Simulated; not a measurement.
# Y2Ag3Ge3, r2SCAN: a self-consistent calculation at fixed positions

Program: an electronic-structure code (development build), plane waves with its own PAW datasets. The cell is a crystal's, with a point defect. It was generated, and needn't be a real material.

## Input

Lengths are in Å, energies in eV and positions fractional. Keys for the starting density, mixing and convergence are left out.

```yaml
crystal:
  lattice:
    - [7.022385, 0.091455, -0.094443]
    - [-3.43199, 6.109448, 0.035706]
    - [-0.055795, -0.007856, 4.180837]
  atoms:
    - { symbol: "Y", position: [0.588323, 0.997345, 0.989834] }
    - { symbol: "Y", position: [0.417766, 0.43203, 0.988282] }
    - { symbol: Ag, position: [0.328622, 0.670653, 0.50007] }
    - { symbol: Ag, position: [0.653304, 0.319532, 0.496884] }
    - { symbol: Ag, position: [0.990409, 0.999406, 0.007205] }
    - { symbol: Ge, position: [0.265978, 0.019654, 0.499306] }
    - { symbol: Ge, position: [0.730396, 0.750936, 0.497647] }
    - { symbol: Ge, position: [0.003052, 0.240342, 0.4967] }
kpoints:
  mp_grid: { grid: [3, 3, 4], shift: [0.0, 0.5, 0.5] }
magnetization:
  spin_polarized: false
scf:
  occupations: { method: fermi_dirac, width: 0.0893 }
  lower_state_search: "off"
hamiltonian:
  pseudopotentials: { kind: paw }
  xc: r2scan
basis:
  ecutwfc: 500
```

## Result

- Free energy: -43440.8648 eV per cell, -5430.1081 eV per atom (its zero depends on the PAW datasets)
- Energy extrapolated to zero smearing: -43440.8053 eV per cell
- Valence electrons: 121
- k-points at the start of the run: 18
- Spin: not polarised

Electrons near each atom are the smooth valence density's integral over a sphere (radii in Å: Y 1.40, Ag 1.40, Ge 1.40). The spheres may overlap, only waves up to 11 Å⁻¹ are summed, and the values aren't ionic charges.

| Atom | Electrons |
|---|---|
| Y 1 | 8.89 |
| Y 2 | 8.86 |
| Ag 3 | 18.27 |
| Ag 4 | 18.26 |
| Ag 5 | 18.23 |
| Ge 6 | 12.94 |
| Ge 7 | 12.94 |
| Ge 8 | 12.87 |

Long-wave Fourier components of the smooth valence density, as its integral over the cell times exp(-iG·r), in electrons:

| h k l | d, Å | Re | Im |
|---|---|---|---|
| 1 0 0 | 6.166 | -6.20 | 0.05 |
| 0 1 0 | 6.154 | 15.8 | -5.39 |
| 1 -1 0 | 6.030 | 14.2 | 7.56 |
| 0 0 1 | 4.180 | -35.0 | -0.43 |
| 1 1 0 | 3.582 | 27.8 | -10.6 |
| 2 -1 0 | 3.509 | 27.0 | 16.3 |
| 1 -2 0 | 3.503 | 23.4 | -13.3 |
| 1 0 -1 | 3.501 | 9.56 | 3.52 |
| 1 -1 -1 | 3.470 | 18.1 | 4.22 |
| 0 1 -1 | 3.463 | 16.0 | -0.08 |
| 0 1 1 | 3.452 | 15.7 | -1.26 |
| 1 0 1 | 3.420 | 10.4 | 0.70 |
| 1 -1 1 | 3.401 | 17.4 | 3.04 |
| 2 0 0 | 3.083 | -2.91 | -0.79 |

This state isn't known to be the ground state.
